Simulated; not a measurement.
# Ge2Zr2F7, PBE: a self-consistent calculation at fixed positions

Program: an electronic-structure code (development build), plane waves with its own PAW datasets. The cell is a crystal's, with a point defect. It was generated, and needn't be a real material.

## Input

Lengths are in Å, energies in eV and positions fractional. Keys for the starting density, mixing and convergence are left out.

```yaml
crystal:
  lattice:
    - [-3.598069, 3.370377, 3.252878]
    - [3.516987, -3.441253, 3.2416]
    - [3.751057, 3.594242, -3.331204]
  atoms:
    - { symbol: Ge, position: [0.378454, 0.601346, 0.729206] }
    - { symbol: Ge, position: [0.618432, 0.370914, 0.252941] }
    - { symbol: Zr, position: [0.862895, 0.132813, 0.765451] }
    - { symbol: Zr, position: [0.087328, 0.828091, 0.214287] }
    - { symbol: F, position: [0.292603, 0.228362, 0.103616] }
    - { symbol: F, position: [0.651739, 0.190572, 0.425819] }
    - { symbol: F, position: [0.179962, 0.236502, 0.546925] }
    - { symbol: F, position: [0.713314, 0.759051, 0.887636] }
    - { symbol: F, position: [0.802, 0.764088, 0.438252] }
    - { symbol: F, position: [0.349214, 0.818733, 0.566382] }
    - { symbol: F, position: [0.804323, 0.343618, 0.034373] }
kpoints:
  mp_grid: { grid: [4, 4, 4], shift: [0.0, 0.5, 0.0] }
magnetization:
  spin_polarized: false
scf:
  occupations: { method: gaussian, width: 0.1728 }
  lower_state_search: "off"
hamiltonian:
  pseudopotentials: { kind: paw }
  xc: pbe
basis:
  ecutwfc: 420
```

## Result

- Free energy: -22608.7858 eV per cell, -2055.3442 eV per atom (its zero depends on the PAW datasets)
- Energy extrapolated to zero smearing: -22608.7055 eV per cell
- Valence electrons: 101
- k-points at the start of the run: 32
- Spin: not polarised

Electrons near each atom are the smooth valence density's integral over a sphere (radii in Å: Ge 1.40, Zr 1.40, F 0.96). The spheres may overlap, only waves up to 11 Å⁻¹ are summed, and the values aren't ionic charges.

| Atom | Electrons |
|---|---|
| Ge 1 | 14.99 |
| Ge 2 | 15.42 |
| Zr 3 | 10.11 |
| Zr 4 | 10.00 |
| F 5 | 6.96 |
| F 6 | 6.82 |
| F 7 | 6.79 |
| F 8 | 6.95 |
| F 9 | 6.75 |
| F 10 | 6.77 |
| F 11 | 6.80 |

Long-wave Fourier components of the smooth valence density, as its integral over the cell times exp(-iG·r), in electrons:

| h k l | d, Å | Re | Im |
|---|---|---|---|
| 0 0 1 | 5.135 | -6.24 | -1.81 |
| 1 -1 0 | 4.920 | 5.78 | -2.01 |
| 1 0 -1 | 4.899 | -1.66 | 7.65 |
| 0 1 -1 | 4.798 | 5.90 | -5.68 |
| 0 1 0 | 4.783 | -4.02 | -5.37 |
| 1 0 0 | 4.697 | -7.36 | 8.01 |
| 1 -1 -1 | 3.631 | 41.9 | -6.65 |
| 1 -1 1 | 3.479 | -36.6 | -2.06 |
| 1 1 -1 | 3.246 | -8.84 | -3.14 |
| 1 0 -2 | 2.963 | 30.6 | 2.14 |
| 0 1 -2 | 2.899 | 15.0 | -5.93 |
| 0 1 1 | 2.888 | -16.3 | -3.61 |
| 2 -1 -1 | 2.857 | -20.4 | -3.04 |
| 1 -2 0 | 2.832 | 5.69 | -5.22 |

This state isn't known to be the ground state.
